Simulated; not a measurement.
# Y6Ga6Mg6, PBE: a self-consistent calculation at fixed positions

Program: an electronic-structure code (development build), plane waves with its own PAW datasets. The cell is a slab in vacuum. It was generated, and needn't be a real material.

## Input

Lengths are in Å, energies in eV and positions fractional. Keys for the starting density, mixing and convergence are left out.

```yaml
crystal:
  lattice:
    - [4.279779, 0.0, 0.0]
    - [-0.22044, 7.364789, 0.0]
    - [0.0, 0.0, 21.139475]
  atoms:
    - { symbol: "Y", position: [0.541495, 0.0045, 0.240568] }
    - { symbol: "Y", position: [0.471631, 0.457398, 0.523773] }
    - { symbol: "Y", position: [0.454845, 0.601015, 0.102985] }
    - { symbol: "Y", position: [0.578394, 0.123425, 0.41367] }
    - { symbol: "Y", position: [0.52532, 0.530934, 0.274612] }
    - { symbol: "Y", position: [0.597383, 0.000861, 0.569452] }
    - { symbol: Ga, position: [0.022386, 0.687441, 0.218887] }
    - { symbol: Ga, position: [0.023105, 0.226776, 0.498899] }
    - { symbol: Ga, position: [0.013361, 0.629857, 0.018353] }
    - { symbol: Ga, position: [0.987276, 0.177807, 0.300422] }
    - { symbol: Ga, position: [0.454677, 0.170166, 0.116925] }
    - { symbol: Ga, position: [0.534716, 0.716337, 0.389827] }
    - { symbol: Mg, position: [0.036166, 0.282352, 0.044461] }
    - { symbol: Mg, position: [0.042967, 0.829037, 0.339308] }
    - { symbol: Mg, position: [0.980132, 0.945147, 0.104174] }
    - { symbol: Mg, position: [0.027252, 0.446004, 0.416186] }
    - { symbol: Mg, position: [0.969477, 0.325475, 0.19203] }
    - { symbol: Mg, position: [0.053217, 0.799773, 0.490454] }
kpoints:
  mp_grid: { grid: [4, 3, 1], shift: [0.0, 0.0, 0.0] }
magnetization:
  spin_polarized: false
scf:
  occupations: { method: fermi_dirac }
  lower_state_search: "off"
hamiltonian:
  pseudopotentials: { kind: paw }
  xc: pbe
basis:
  ecutwfc: 420
```

## Result

- Free energy: -57332.5084 eV per cell, -3185.1394 eV per atom (its zero depends on the PAW datasets)
- Energy extrapolated to zero smearing: -57332.3176 eV per cell
- Valence electrons: 204
- k-points at the start of the run: 7
- Spin: not polarised

Electrons near each atom are the smooth valence density's integral over a sphere (radii in Å: Y 1.40, Ga 1.40, Mg 1.40). The spheres may overlap, only waves up to 11 Å⁻¹ are summed, and the values aren't ionic charges.

| Atom | Electrons |
|---|---|
| Y 1 | 8.96 |
| Y 2 | 8.93 |
| Y 3 | 8.91 |
| Y 4 | 8.94 |
| Y 5 | 8.98 |
| Y 6 | 8.80 |
| Ga 7 | 12.23 |
| Ga 8 | 12.42 |
| Ga 9 | 11.93 |
| Ga 10 | 12.23 |
| Ga 11 | 12.12 |
| Ga 12 | 12.17 |
| Mg 13 | 9.00 |
| Mg 14 | 9.21 |
| Mg 15 | 8.96 |
| Mg 16 | 9.13 |
| Mg 17 | 9.10 |
| Mg 18 | 8.98 |

Long-wave Fourier components of the smooth valence density, as its integral over the cell times exp(-iG·r), in electrons:

| h k l | d, Å | Re | Im |
|---|---|---|---|
| 0 0 1 | 21.140 | -26.9 | -103 |
| 0 0 2 | 10.570 | 24.3 | -12.4 |
| 0 1 0 | 7.365 | -1.91 | -3.88 |
| 0 0 3 | 7.046 | -15.7 | -17.9 |
| 0 1 1 | 6.955 | -8.13 | 3.24 |
| 0 1 -1 | 6.955 | -11.0 | 0.95 |
| 0 1 2 | 6.043 | -19.8 | -10.4 |
| 0 1 -2 | 6.043 | 4.83 | -1.53 |
| 0 0 4 | 5.285 | 16.0 | -19.8 |
| 0 1 3 | 5.091 | -4.38 | 20.7 |
| 0 1 -3 | 5.091 | -3.04 | 11.9 |
| 0 1 4 | 4.294 | -21.5 | -14.9 |
| 0 1 -4 | 4.294 | -12.5 | 7.43 |
| 1 0 0 | 4.278 | 28.9 | -2.10 |

This state isn't known to be the ground state.
